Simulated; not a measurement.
# Co2N4C2, r2SCAN with spin-orbit coupling: a self-consistent calculation at fixed positions

Program: an electronic-structure code (development build), plane waves with its own PAW datasets. The cell is a known structure type with other elements put in, at an estimated volume. It was generated, and needn't be a real material.

## Input

Lengths are in Å, energies in eV and positions fractional. Keys for the starting density, mixing and convergence are left out.

```yaml
crystal:
  lattice:
    - [1.628231, 2.820179, 0.0]
    - [-1.628231, 2.820179, 0.0]
    - [0.0, 0.0, 9.365033]
  atoms:
    - { symbol: Co, position: [0.0, 0.0, 0.5], spin: 3, spin_axis: [0.0, 0.0, 1.0] }
    - { symbol: Co, position: [0.0, 0.0, 0.0], spin: -3, spin_axis: [0.0, 0.0, 1.0] }
    - { symbol: "N", position: [0.6667, 0.6666, 0.3795] }
    - { symbol: "N", position: [0.3334, 0.3333, 0.8795] }
    - { symbol: "N", position: [0.6667, 0.6666, 0.1205] }
    - { symbol: "N", position: [0.3333, 0.3333, 0.6205] }
    - { symbol: C, position: [0.6667, 0.6666, 0.25] }
    - { symbol: C, position: [0.3334, 0.3333, 0.75] }
kpoints:
  mp_grid: { grid: [6, 6, 2], shift: [0.0, 0.0, 0.0] }
magnetization:
  noncollinear: true
  spin_orbit: true
scf:
  occupations: { method: fermi_dirac, width: 0.0966 }
hamiltonian:
  pseudopotentials: { kind: paw_fr }
  xc: r2scan
basis:
  ecutwfc: 500
```

## Result

- Free energy: -12301.8929 eV per cell, -1537.7366 eV per atom (its zero depends on the PAW datasets)
- Energy extrapolated to zero smearing: -12301.8920 eV per cell
- Valence electrons: 62
- k-points at the start of the run: 72
- Spin: spinor wavefunctions
- Total spin moment of the cell: about (0.0, 0.0, 0.0) μB

Electrons near each atom are the smooth valence density's integral over a sphere (radii in Å: Co 1.39, N 1.02, C 1.06). The spheres may overlap, only waves up to 11 Å⁻¹ are summed, and the values aren't ionic charges. The spin moments are the program's own, under a smooth weight round each atom that overlaps its neighbours', so an atom can show some of a neighbour's spin and they needn't add up to the total.

| Atom | Electrons | Spin moment (x, y, z), μB |
|---|---|---|
| Co 1 | 16.21 | 0.00, 0.00, 2.49 |
| Co 2 | 16.21 | 0.00, 0.00, -2.49 |
| N 3 | 5.43 | 0.00, 0.00, 0.15 |
| N 4 | 5.43 | 0.00, 0.00, -0.15 |
| N 5 | 5.43 | 0.00, 0.00, -0.15 |
| N 6 | 5.43 | 0.00, 0.00, 0.15 |
| C 7 | 5.35 | 0.00, 0.00, 0.00 |
| C 8 | 5.35 | 0.00, 0.00, 0.00 |

Long-wave Fourier components of the smooth valence density, as the integral over the cell of the density times exp(-iG·r), in electrons:

| h k l | d, Å | Re | Im |
|---|---|---|---|
| 0 0 2 | 4.683 | 24.3 | 0.00 |
| 1 1 0 | 2.820 | 15.5 | 0.00 |
| 0 1 0 | 2.820 | 15.5 | 0.00 |
| 1 0 0 | 2.820 | 15.5 | 0.00 |
| 1 1 1 | 2.700 | -10.7 | 0.00 |
| 1 1 -1 | 2.700 | 10.7 | 0.00 |
| 0 1 1 | 2.700 | 10.7 | 0.00 |
| 0 1 -1 | 2.700 | -10.7 | 0.00 |
| 1 0 1 | 2.700 | 10.7 | 0.00 |
| 1 0 -1 | 2.700 | -10.7 | 0.00 |
| 1 1 2 | 2.416 | 23.4 | 0.00 |
| 1 1 -2 | 2.416 | 23.4 | 0.00 |
| 0 1 2 | 2.416 | 23.4 | 0.00 |
| 0 1 -2 | 2.416 | 23.4 | 0.00 |

A later search on this cell and these settings reached a lower state, so the state above isn't the ground state.
